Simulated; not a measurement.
# MgTe2, PBE: a self-consistent calculation at fixed positions

Program: an electronic-structure code (development build), plane waves with its own PAW datasets. The cell is a crystal's, with a point defect. It was generated, and needn't be a real material.

## Input

Lengths are in Å, energies in eV and positions fractional. Keys for the starting density, mixing and convergence are left out.

```yaml
crystal:
  lattice:
    - [4.564107, -0.018744, 0.082787]
    - [-2.298286, 3.85638, -0.054345]
    - [0.134848, -0.024359, 7.782372]
  atoms:
    - { symbol: Mg, position: [0.276771, 0.666147, 0.019824] }
    - { symbol: Te, position: [0.224708, 0.609945, 0.345794] }
    - { symbol: Te, position: [0.639363, 0.329424, 0.894804] }
kpoints:
  mp_grid: { grid: [5, 5, 3], shift: [0.0, 0.5, 0.5] }
magnetization:
  spin_polarized: false
scf:
  occupations: { method: fermi_dirac, width: 0.0247 }
  lower_state_search: "off"
hamiltonian:
  pseudopotentials: { kind: paw }
  xc: pbe
basis:
  ecutwfc: 420
```

## Result

- Free energy: -15883.3005 eV per cell, -5294.4335 eV per atom (its zero depends on the PAW datasets)
- Energy extrapolated to zero smearing: -15883.2909 eV per cell
- Valence electrons: 42
- k-points at the start of the run: 38
- Spin: not polarised

Electrons near each atom are the smooth valence density's integral over a sphere (radii in Å: Mg 1.40, Te 1.40). The spheres may overlap, only waves up to 11 Å⁻¹ are summed, and the values aren't ionic charges.

| Atom | Electrons |
|---|---|
| Mg 1 | 9.07 |
| Te 2 | 13.92 |
| Te 3 | 14.12 |

Long-wave Fourier components of the smooth valence density, as its integral over the cell times exp(-iG·r), in electrons:

| h k l | d, Å | Re | Im |
|---|---|---|---|
| 0 0 1 | 7.779 | 12.4 | -4.18 |
| 1 -1 0 | 3.938 | -18.8 | 1.88 |
| 1 0 0 | 3.910 | -6.82 | -10.2 |
| 0 0 2 | 3.889 | 6.35 | 19.6 |
| 0 1 0 | 3.847 | -18.0 | 3.96 |
| 1 -1 1 | 3.562 | 8.14 | -2.13 |
| 1 0 1 | 3.532 | -22.3 | -0.37 |
| 1 -1 -1 | 3.467 | -16.7 | -11.8 |
| 0 1 -1 | 3.457 | -15.1 | -8.68 |
| 1 0 -1 | 3.456 | 6.88 | 10.2 |
| 0 1 1 | 3.440 | 8.75 | -0.57 |
| 1 -1 2 | 2.815 | 0.12 | -7.87 |
| 1 0 2 | 2.796 | -3.22 | -5.60 |
| 0 1 -2 | 2.744 | -5.69 | 11.1 |

This state isn't known to be the ground state.
